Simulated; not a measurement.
# Cs8Pd4C8, a composed functional: a self-consistent calculation at fixed positions

Program: an electronic-structure code (development build), plane waves with its own PAW datasets. The cell is strained, with displaced atoms. It was generated, and needn't be a real material.

## Input

Lengths are in Å, energies in eV and positions fractional. Keys for the starting density, mixing and convergence are left out.

```yaml
crystal:
  lattice:
    - [8.705417, 4.717597, 0.116634]
    - [-2.938234, 4.780692, -0.070591]
    - [3.059963, 4.697401, 11.062849]
  atoms:
    - { symbol: Cs, position: [0.109998, 0.4291, 0.133844] }
    - { symbol: Cs, position: [0.587073, 0.921459, 0.141903] }
    - { symbol: Cs, position: [0.353911, 0.695197, 0.63675] }
    - { symbol: Cs, position: [0.844548, 0.189484, 0.630595] }
    - { symbol: Cs, position: [0.146928, 0.807311, 0.353644] }
    - { symbol: Cs, position: [0.659859, 0.321495, 0.362793] }
    - { symbol: Cs, position: [0.401665, 0.039101, 0.86371] }
    - { symbol: Cs, position: [0.900233, 0.567796, 0.865304] }
    - { symbol: Pd, position: [0.997587, 0.988229, 0.998046], spin: 1.0 }
    - { symbol: Pd, position: [0.507886, 0.525344, 0.995177], spin: 1.0 }
    - { symbol: Pd, position: [0.246136, 0.240894, 0.497247], spin: 1.0 }
    - { symbol: Pd, position: [0.746679, 0.757984, 0.513356], spin: 1.0 }
    - { symbol: C, position: [0.405426, 0.398985, 0.192786] }
    - { symbol: C, position: [0.14821, 0.142518, 0.697164] }
    - { symbol: C, position: [0.904221, 0.89564, 0.190734] }
    - { symbol: C, position: [0.659379, 0.678077, 0.689973] }
    - { symbol: C, position: [0.347958, 0.345079, 0.321436] }
    - { symbol: C, position: [0.099752, 0.084469, 0.805188] }
    - { symbol: C, position: [0.848748, 0.849519, 0.311571] }
    - { symbol: C, position: [0.588402, 0.599035, 0.812157] }
kpoints:
  mp_grid: { grid: [2, 4, 2], shift: [0.5, 0.5, 0.5] }
magnetization:
  spin_polarized: true
scf:
  occupations: { method: fermi_dirac }
hamiltonian:
  pseudopotentials: { kind: paw }
  xc: { exchange: pbe, correlation: lda }
basis:
  ecutwfc: 420
```

## Result

- Free energy: -76021.1045 eV per cell, -3801.0552 eV per atom (its zero depends on the PAW datasets)
- Energy extrapolated to zero smearing: -76021.1044 eV per cell
- Valence electrons: 176
- k-points at the start of the run: 8
- Spin: collinear, with every site's spin moment under 0.01 μB

Electrons near each atom are the smooth valence density's integral over a sphere (radii in Å: Cs 1.40, Pd 1.40, C 1.06). The spheres may overlap, only waves up to 11 Å⁻¹ are summed, and the values aren't ionic charges.

| Atom | Electrons |
|---|---|
| Cs 1 | 6.71 |
| Cs 2 | 6.71 |
| Cs 3 | 6.71 |
| Cs 4 | 6.71 |
| Cs 5 | 6.71 |
| Cs 6 | 6.71 |
| Cs 7 | 6.71 |
| Cs 8 | 6.71 |
| Pd 9 | 17.36 |
| Pd 10 | 17.40 |
| Pd 11 | 17.46 |
| Pd 12 | 17.47 |
| C 13 | 3.86 |
| C 14 | 4.38 |
| C 15 | 4.04 |
| C 16 | 4.12 |
| C 17 | 3.97 |
| C 18 | 4.41 |
| C 19 | 4.03 |
| C 20 | 4.06 |

Long-wave Fourier components of the smooth valence density, as its integral over the cell times exp(-iG·r), in electrons:

| h k l | d, Å | Re | Im |
|---|---|---|---|
| 0 0 1 | 11.035 | -0.03 | 1.39 |
| 1 0 1 | 9.097 | -2.29 | -0.88 |
| 1 0 0 | 8.947 | -0.38 | 0.82 |
| 1 0 2 | 5.966 | 2.96 | 1.71 |
| 1 0 -1 | 5.840 | 1.68 | 0.30 |
| 0 0 2 | 5.518 | 34.9 | -0.24 |
| 0 1 0 | 5.461 | 2.70 | 5.97 |
| 0 1 1 | 5.399 | -3.97 | 6.03 |
| 1 -1 0 | 4.991 | 64.1 | 1.82 |
| 2 0 1 | 4.942 | 65.4 | -0.58 |
| 1 1 1 | 4.764 | 66.2 | -2.25 |
| 1 -1 1 | 4.604 | -0.49 | 1.07 |
| 2 0 2 | 4.549 | -0.80 | 2.32 |
| 0 1 -1 | 4.509 | 0.84 | 3.40 |

This state isn't known to be the ground state.
